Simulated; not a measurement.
# CIr2B2Ce, r2SCAN: a self-consistent calculation at fixed positions

Program: an electronic-structure code (development build), plane waves with its own PAW datasets. The cell is a known structure type with other elements put in, then strained and with its atoms displaced. It was generated, and needn't be a real material.

## Input

Lengths are in Å, energies in eV and positions fractional. Keys for the starting density, mixing and convergence are left out.

```yaml
crystal:
  lattice:
    - [0.072436, 3.908806, -0.027344]
    - [3.885827, 0.072436, -0.011281]
    - [1.994067, 2.026824, -5.114966]
  atoms:
    - { symbol: C, position: [0.020686, 0.98135, 0.976561] }
    - { symbol: Ir, position: [0.794508, 0.262448, 0.480866] }
    - { symbol: Ir, position: [0.275936, 0.771021, 0.483057] }
    - { symbol: B, position: [0.159902, 0.162175, 0.699384] }
    - { symbol: B, position: [0.842637, 0.863419, 0.295106] }
    - { symbol: Ce, position: [0.48178, 0.506448, 0.995032] }
kpoints:
  mp_grid: { grid: [5, 5, 4], shift: [0.0, 0.0, 0.0] }
magnetization:
  spin_polarized: false
scf:
  occupations: { method: fermi_dirac }
  lower_state_search: standard
hamiltonian:
  pseudopotentials: { kind: paw }
  xc: r2scan
basis:
  ecutwfc: 500
```

## Result

- Free energy: -31055.5517 eV per cell, -5175.9253 eV per atom (its zero depends on the PAW datasets)
- Energy extrapolated to zero smearing: -31055.5023 eV per cell
- Valence electrons: 56
- k-points at the start of the run: 51
- Spin: not polarised

Electrons near each atom are the smooth valence density's integral over a sphere (radii in Å: C 1.06, Ir 1.40, B 1.15, Ce 1.40). The spheres may overlap, only waves up to 11 Å⁻¹ are summed, and the values aren't ionic charges.

| Atom | Electrons |
|---|---|
| C 1 | 4.16 |
| Ir 2 | 16.40 |
| Ir 3 | 16.41 |
| B 4 | 3.60 |
| B 5 | 3.41 |
| Ce 6 | 9.30 |

Long-wave Fourier components of the smooth valence density, as its integral over the cell times exp(-iG·r), in electrons:

| h k l | d, Å | Re | Im |
|---|---|---|---|
| 0 0 1 | 5.095 | -17.6 | -2.45 |
| 1 0 1 | 3.665 | -2.04 | -0.69 |
| 0 1 1 | 3.636 | -1.95 | 0.70 |
| 1 0 0 | 3.631 | 0.12 | -1.42 |
| 0 1 0 | 3.623 | -0.44 | 0.35 |
| 1 1 1 | 2.807 | -9.54 | 4.55 |
| 1 -1 0 | 2.704 | -9.64 | 2.35 |
| 1 0 2 | 2.581 | -2.43 | -0.25 |
| 0 1 2 | 2.564 | -2.68 | 0.98 |
| 0 1 -1 | 2.550 | -3.45 | 0.40 |
| 0 0 2 | 2.548 | 19.5 | 4.50 |
| 1 0 -1 | 2.546 | -4.23 | -0.47 |
| 1 1 2 | 2.473 | 20.3 | -0.60 |
| 1 1 0 | 2.444 | 19.0 | -4.86 |

This state isn't known to be the ground state.
